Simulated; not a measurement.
# S2Rb4, PBE: a self-consistent calculation at fixed positions

Program: an electronic-structure code (development build), plane waves with its own PAW datasets. The cell matches entry 1537308 of the Crystallography Open Database, at 1.048 times its volume per atom.

## Input

Lengths are in Å, energies in eV and positions fractional. Keys for the starting density, mixing and convergence are left out.

```yaml
crystal:
  lattice:
    - [6.288592, 0.0, 0.0]
    - [-3.144296, 5.446083, 0.0]
    - [0.0, 0.0, 8.503314]
  atoms:
    - { symbol: S, position: [0.3333, 0.6667, 0.25] }
    - { symbol: S, position: [0.6666, 0.3333, 0.75] }
    - { symbol: Rb, position: [0.0, 0.0, 0.0] }
    - { symbol: Rb, position: [0.0, 0.0, 0.5] }
    - { symbol: Rb, position: [0.6667, 0.3333, 0.25] }
    - { symbol: Rb, position: [0.3334, 0.6667, 0.75] }
kpoints:
  mp_grid: { grid: [4, 4, 2], shift: [0.0, 0.0, 0.5] }
magnetization:
  spin_polarized: false
scf:
  occupations: { method: fermi_dirac }
  lower_state_search: "off"
hamiltonian:
  pseudopotentials: { kind: paw }
  xc: pbe
basis:
  ecutwfc: 420
```

## Result

- Free energy: -14878.0205 eV per cell, -2479.6701 eV per atom (its zero depends on the PAW datasets)
- Energy extrapolated to zero smearing: -14878.0200 eV per cell
- Valence electrons: 48
- k-points at the start of the run: 7
- Spin: not polarised

Electrons near each atom are the smooth valence density's integral over a sphere (radii in Å: S 1.32, Rb 1.40). The spheres may overlap, only waves up to 11 Å⁻¹ are summed, and the values aren't ionic charges.

| Atom | Electrons |
|---|---|
| S 1 | 5.08 |
| S 2 | 5.08 |
| Rb 3 | 7.42 |
| Rb 4 | 7.42 |
| Rb 5 | 7.44 |
| Rb 6 | 7.44 |

Long-wave Fourier components of the smooth valence density, as its integral over the cell times exp(-iG·r), in electrons:

| h k l | d, Å | Re | Im |
|---|---|---|---|
| 0 1 0 | 5.446 | 1.48 | 0.00 |
| 1 0 0 | 5.446 | 1.48 | 0.00 |
| 1 -1 0 | 5.446 | 1.48 | 0.00 |
| 0 1 1 | 4.586 | -2.72 | 0.00 |
| 0 1 -1 | 4.586 | 2.72 | 0.00 |
| 1 0 1 | 4.586 | 2.72 | -0.01 |
| 1 0 -1 | 4.586 | -2.72 | 0.01 |
| 1 -1 1 | 4.586 | -2.72 | 0.01 |
| 1 -1 -1 | 4.586 | 2.72 | -0.01 |
| 0 0 2 | 4.252 | -8.48 | 0.00 |
| 0 1 2 | 3.351 | 17.4 | 0.00 |
| 0 1 -2 | 3.351 | 17.4 | 0.00 |
| 1 0 2 | 3.351 | 17.4 | 0.00 |
| 1 0 -2 | 3.351 | 17.4 | 0.00 |

This state isn't known to be the ground state.
